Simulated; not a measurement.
# Pt5AsMnNbF3, r2SCAN +U: a self-consistent calculation at fixed positions

Program: an electronic-structure code (development build), plane waves with its own PAW datasets. The cell is a stack of two films. It was generated, and needn't be a real material.

## Input

Lengths are in Å, energies in eV and positions fractional. Keys for the starting density, mixing and convergence are left out.

```yaml
crystal:
  lattice:
    - [3.892502, -0.018865, -0.015063]
    - [0.018865, -3.871261, -0.011987]
    - [-0.044352, 0.035296, 11.401401]
  atoms:
    - { symbol: Pt, position: [0.404823, 0.491935, 0.098597] }
    - { symbol: Pt, position: [0.913091, 0.924169, 0.077782] }
    - { symbol: Pt, position: [0.424733, 0.477438, 0.361941] }
    - { symbol: Pt, position: [0.930917, 0.888522, 0.364153] }
    - { symbol: Pt, position: [0.901495, 0.429099, 0.540819] }
    - { symbol: As, position: [0.935581, 0.43792, 0.226833] }
    - { symbol: Mn, position: [0.461566, 0.960402, 0.529853] }
    - { symbol: Nb, position: [0.858588, 0.065819, 0.871534] }
    - { symbol: F, position: [0.843127, 0.576366, 0.882724] }
    - { symbol: F, position: [0.401591, 0.089131, 0.872907] }
    - { symbol: F, position: [0.855657, 0.136706, 0.706404] }
kpoints:
  mp_grid: { grid: [5, 5, 2], shift: [0.5, 0.0, 0.0] }
magnetization:
  spin_polarized: true
scf:
  occupations: { method: fermi_dirac }
hamiltonian:
  pseudopotentials: { kind: paw }
  xc: r2scan
  hubbard:
    projectors: all-electron-ortho-atomic
    sites:
      - { species: Mn, l: d, u_eff: 2.36 }
      - { species: Nb, l: d, u_eff: 0.86 }
basis:
  ecutwfc: 500
```

## Result

- Free energy: -78444.0261 eV per cell, -7131.2751 eV per atom (its zero depends on the PAW datasets)
- Energy extrapolated to zero smearing: -78443.9559 eV per cell
- Valence electrons: 154
- k-points at the start of the run: 26
- Spin: collinear
- Total spin moment of the cell: about 5.9 μB

Electrons near each atom are the smooth valence density's integral over a sphere (radii in Å: Pt 1.40, As 1.40, Mn 1.40, Nb 1.40, F 0.96). The spheres may overlap, only waves up to 11 Å⁻¹ are summed, and the values aren't ionic charges. The spin moments are the program's own, from other spheres that don't overlap.

| Atom | Electrons | Spin moment, μB |
|---|---|---|
| Pt 1 | 17.19 | 0.01 |
| Pt 2 | 17.29 | -0.04 |
| Pt 3 | 17.33 | 0.07 |
| Pt 4 | 17.36 | 0.06 |
| Pt 5 | 17.07 | 0.12 |
| As 6 | 14.85 | -0.01 |
| Mn 7 | 14.14 | 4.33 |
| Nb 8 | 12.41 | 0.39 |
| F 9 | 6.89 | 0.02 |
| F 10 | 6.91 | 0.03 |
| F 11 | 6.80 | 0.02 |

Long-wave Fourier components of the smooth valence density, as its integral over the cell times exp(-iG·r), in electrons:

| h k l | d, Å | Re | Im |
|---|---|---|---|
| 0 0 1 | 11.401 | -5.62 | -26.8 |
| 0 0 2 | 5.700 | 17.0 | 6.85 |
| 1 0 0 | 3.892 | 17.9 | 21.1 |
| 0 1 0 | 3.871 | -4.22 | -3.47 |
| 0 0 3 | 3.800 | -14.0 | -3.42 |
| 1 0 -1 | 3.692 | 13.2 | 3.37 |
| 1 0 1 | 3.675 | -3.65 | -1.98 |
| 0 1 -1 | 3.672 | -6.95 | -21.7 |
| 0 1 1 | 3.659 | 14.7 | 23.8 |
| 1 0 -2 | 3.226 | -8.69 | -1.24 |
| 0 1 -2 | 3.212 | 12.0 | -0.47 |
| 1 0 2 | 3.203 | -12.6 | -3.69 |
| 0 1 2 | 3.193 | 5.02 | 16.4 |
| 0 0 4 | 2.850 | -25.0 | -27.5 |

This state isn't known to be the ground state.
